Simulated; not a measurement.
# PdHgCl6Cs2, LDA: a self-consistent calculation at fixed positions

Program: an electronic-structure code (development build), plane waves with its own PAW datasets. The cell matches entry 1534699 of the Crystallography Open Database, at 0.986 times its volume per atom.

## Input

Lengths are in Å, energies in eV and positions fractional. Keys for the starting density, mixing and convergence are left out.

```yaml
crystal:
  lattice:
    - [-3.69897051, 3.69897051, 5.4120836]
    - [3.69897051, -3.69897051, 5.4120836]
    - [3.69897051, 3.69897051, -5.4120836]
  atoms:
    - { symbol: Pd, position: [0.0, 0.0, 0.0] }
    - { symbol: Hg, position: [0.5, 0.5, 0.0] }
    - { symbol: Cl, position: [0.288, 0.288, 0.0] }
    - { symbol: Cl, position: [0.712, 0.712, 0.0] }
    - { symbol: Cs, position: [0.75, 0.25, 0.5] }
    - { symbol: Cs, position: [0.25, 0.75, 0.5] }
    - { symbol: Cl, position: [0.218, 0.218, 0.436] }
    - { symbol: Cl, position: [0.218, 0.782, 0.0] }
    - { symbol: Cl, position: [0.782, 0.782, 0.564] }
    - { symbol: Cl, position: [0.782, 0.218, 0.0] }
kpoints:
  mp_grid: { grid: [3, 3, 4], shift: [0.0, 0.0, 0.0] }
magnetization:
  spin_polarized: false
scf:
  occupations: { method: fermi_dirac }
  lower_state_search: "off"
hamiltonian:
  pseudopotentials: { kind: paw }
  xc: lda
basis:
  ecutwfc: 420
```

## Result

- Free energy: -37652.9791 eV per cell, -3765.2979 eV per atom (its zero depends on the PAW datasets)
- Energy extrapolated to zero smearing: -37652.9787 eV per cell
- Valence electrons: 98
- k-points at the start of the run: 14
- Spin: not polarised

Electrons near each atom are the smooth valence density's integral over a sphere (radii in Å: Pd 1.40, Hg 1.40, Cl 1.28, Cs 1.40). The spheres may overlap, only waves up to 11 Å⁻¹ are summed, and the values aren't ionic charges.

| Atom | Electrons |
|---|---|
| Pd 1 | 17.50 |
| Hg 2 | 18.65 |
| Cl 3 | 6.20 |
| Cl 4 | 6.20 |
| Cs 5 | 6.65 |
| Cs 6 | 6.65 |
| Cl 7 | 6.22 |
| Cl 8 | 6.22 |
| Cl 9 | 6.22 |
| Cl 10 | 6.22 |

Long-wave Fourier components of the smooth valence density, as its integral over the cell times exp(-iG·r), in electrons:

| h k l | d, Å | Re | Im |
|---|---|---|---|
| 0 1 0 | 6.108 | 0.44 | 0.00 |
| 0 1 -1 | 6.108 | 0.44 | 0.00 |
| 1 0 0 | 6.108 | 0.44 | 0.00 |
| 1 0 -1 | 6.108 | 0.44 | 0.00 |
| 1 1 -1 | 5.412 | 32.9 | 0.00 |
| 0 0 1 | 5.231 | 32.1 | 0.00 |
| 1 -1 0 | 5.231 | 32.1 | 0.00 |
| 0 2 -1 | 3.761 | 29.1 | 0.00 |
| 1 1 -2 | 3.761 | 29.1 | 0.00 |
| 2 0 -1 | 3.761 | 29.1 | 0.00 |
| 1 1 0 | 3.761 | 29.1 | 0.00 |
| 1 -1 -1 | 3.699 | 28.5 | 0.00 |
| 1 -1 1 | 3.699 | 28.5 | 0.00 |
| 1 2 -2 | 3.243 | 7.20 | 0.00 |

This state isn't known to be the ground state.
